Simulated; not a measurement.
# AlC2Fe2, r2SCAN: a self-consistent calculation at fixed positions

Program: an electronic-structure code (development build), plane waves with its own PAW datasets. The cell is a known structure type with other elements put in, at an estimated volume. It was generated, and needn't be a real material.

## Input

Lengths are in Å, energies in eV and positions fractional. Keys for the starting density, mixing and convergence are left out.

```yaml
crystal:
  lattice:
    - [2.98159902, 0.0, 0.0]
    - [1.49079951, -5.63372219, 0.0]
    - [0.0, 0.0, -2.93263687]
  atoms:
    - { symbol: Al, position: [0.0, 0.0, 0.0] }
    - { symbol: C, position: [0.22, 0.56, 0.0] }
    - { symbol: C, position: [0.78, 0.44, 0.0] }
    - { symbol: Fe, position: [0.352, 0.296, 0.5] }
    - { symbol: Fe, position: [0.648, 0.704, 0.5] }
kpoints:
  mp_grid: { grid: [6, 3, 6], shift: [0.5, 0.5, 0.5] }
magnetization:
  spin_polarized: false
scf:
  occupations: { method: fermi_dirac }
  lower_state_search: "off"
hamiltonian:
  pseudopotentials: { kind: paw }
  xc: r2scan
basis:
  ecutwfc: 500
```

## Result

- Free energy: -10010.2013 eV per cell, -2002.0403 eV per atom (its zero depends on the PAW datasets)
- Energy extrapolated to zero smearing: -10010.1060 eV per cell
- Valence electrons: 43
- k-points at the start of the run: 27
- Spin: not polarised

Electrons near each atom are the smooth valence density's integral over a sphere (radii in Å: Al 1.40, C 1.06, Fe 1.40). The spheres may overlap, only waves up to 11 Å⁻¹ are summed, and the values aren't ionic charges.

| Atom | Electrons |
|---|---|
| Al 1 | 2.23 |
| C 2 | 4.07 |
| C 3 | 4.07 |
| Fe 4 | 16.20 |
| Fe 5 | 16.20 |

Long-wave Fourier components of the smooth valence density, as its integral over the cell times exp(-iG·r), in electrons:

| h k l | d, Å | Re | Im |
|---|---|---|---|
| 0 1 0 | 5.634 | -12.5 | 0.00 |
| 0 0 1 | 2.933 | -17.9 | 0.00 |
| 1 0 0 | 2.882 | -12.2 | 0.00 |
| 1 1 0 | 2.882 | -12.2 | 0.00 |
| 0 2 0 | 2.817 | -15.1 | 0.00 |
| 0 1 1 | 2.601 | 2.62 | 0.00 |
| 0 1 -1 | 2.601 | 2.62 | 0.00 |
| 1 2 0 | 2.335 | 16.3 | 0.00 |
| 1 -1 0 | 2.335 | 16.3 | 0.00 |
| 1 0 1 | 2.056 | 10.7 | 0.00 |
| 1 0 -1 | 2.056 | 10.7 | 0.00 |
| 1 1 1 | 2.056 | 10.7 | 0.00 |
| 1 1 -1 | 2.056 | 10.7 | 0.00 |
| 0 2 1 | 2.031 | 15.9 | 0.00 |

This state isn't known to be the ground state.
